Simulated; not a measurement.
# Sc2Ce2Si2, a composed functional: a self-consistent calculation at fixed positions

Program: an electronic-structure code (development build), plane waves with its own PAW datasets. The cell is disordered. It was generated, and needn't be a real material.

## Input

Lengths are in Å, energies in eV and positions fractional. Keys for the starting density, mixing and convergence are left out.

```yaml
crystal:
  lattice:
    - [5.805995, -0.169994, -0.488441]
    - [1.01614, 5.770141, -0.164768]
    - [-0.072246, 0.633712, 4.612269]
  atoms:
    - { symbol: Sc, position: [0.215053, 0.806655, 0.250252] }
    - { symbol: Sc, position: [0.947244, 0.519645, 0.891053] }
    - { symbol: Ce, position: [0.907227, 0.043427, 0.672135] }
    - { symbol: Ce, position: [0.369407, 0.298978, 0.582252] }
    - { symbol: Si, position: [0.554695, 0.516678, 0.10469] }
    - { symbol: Si, position: [0.528081, 0.793512, 0.704686] }
kpoints:
  mp_grid: { grid: [3, 3, 4], shift: [0.5, 0.5, 0.5] }
magnetization:
  spin_polarized: false
scf:
  occupations: { method: fermi_dirac, width: 0.0689 }
  lower_state_search: standard
hamiltonian:
  pseudopotentials: { kind: paw }
  xc: { exchange: r2scan, correlation: pbe }
basis:
  ecutwfc: 500
```

## Result

- Free energy: -18735.3180 eV per cell, -3122.5530 eV per atom (its zero depends on the PAW datasets)
- Energy extrapolated to zero smearing: -18735.2256 eV per cell
- Valence electrons: 54
- k-points at the start of the run: 18
- Spin: not polarised

Electrons near each atom are the smooth valence density's integral over a sphere (radii in Å: Sc 1.40, Ce 1.40, Si 1.40). The spheres may overlap, only waves up to 11 Å⁻¹ are summed, and the values aren't ionic charges.

| Atom | Electrons |
|---|---|
| Sc 1 | 9.59 |
| Sc 2 | 9.58 |
| Ce 3 | 9.48 |
| Ce 4 | 9.43 |
| Si 5 | 3.45 |
| Si 6 | 3.49 |

Long-wave Fourier components of the smooth valence density, as its integral over the cell times exp(-iG·r), in electrons:

| h k l | d, Å | Re | Im |
|---|---|---|---|
| 0 1 0 | 5.756 | -2.12 | 1.90 |
| 1 0 0 | 5.725 | 6.44 | -6.06 |
| 0 0 1 | 4.598 | -2.58 | 8.34 |
| 1 1 0 | 4.425 | 4.50 | 2.86 |
| 0 1 1 | 3.824 | 0.75 | 5.22 |
| 1 0 -1 | 3.814 | 15.6 | -0.01 |
| 1 -1 0 | 3.771 | -1.54 | -3.93 |
| 0 1 -1 | 3.399 | -16.1 | 7.04 |
| 1 0 1 | 3.393 | -3.35 | 8.49 |
| 1 1 1 | 3.189 | -6.81 | -14.6 |
| 1 1 -1 | 3.188 | -1.22 | 3.37 |
| 1 -1 -1 | 3.171 | -3.50 | -8.71 |
| 0 2 0 | 2.878 | 1.41 | 2.97 |
| 2 0 0 | 2.862 | 2.26 | 8.15 |

This state isn't known to be the ground state.
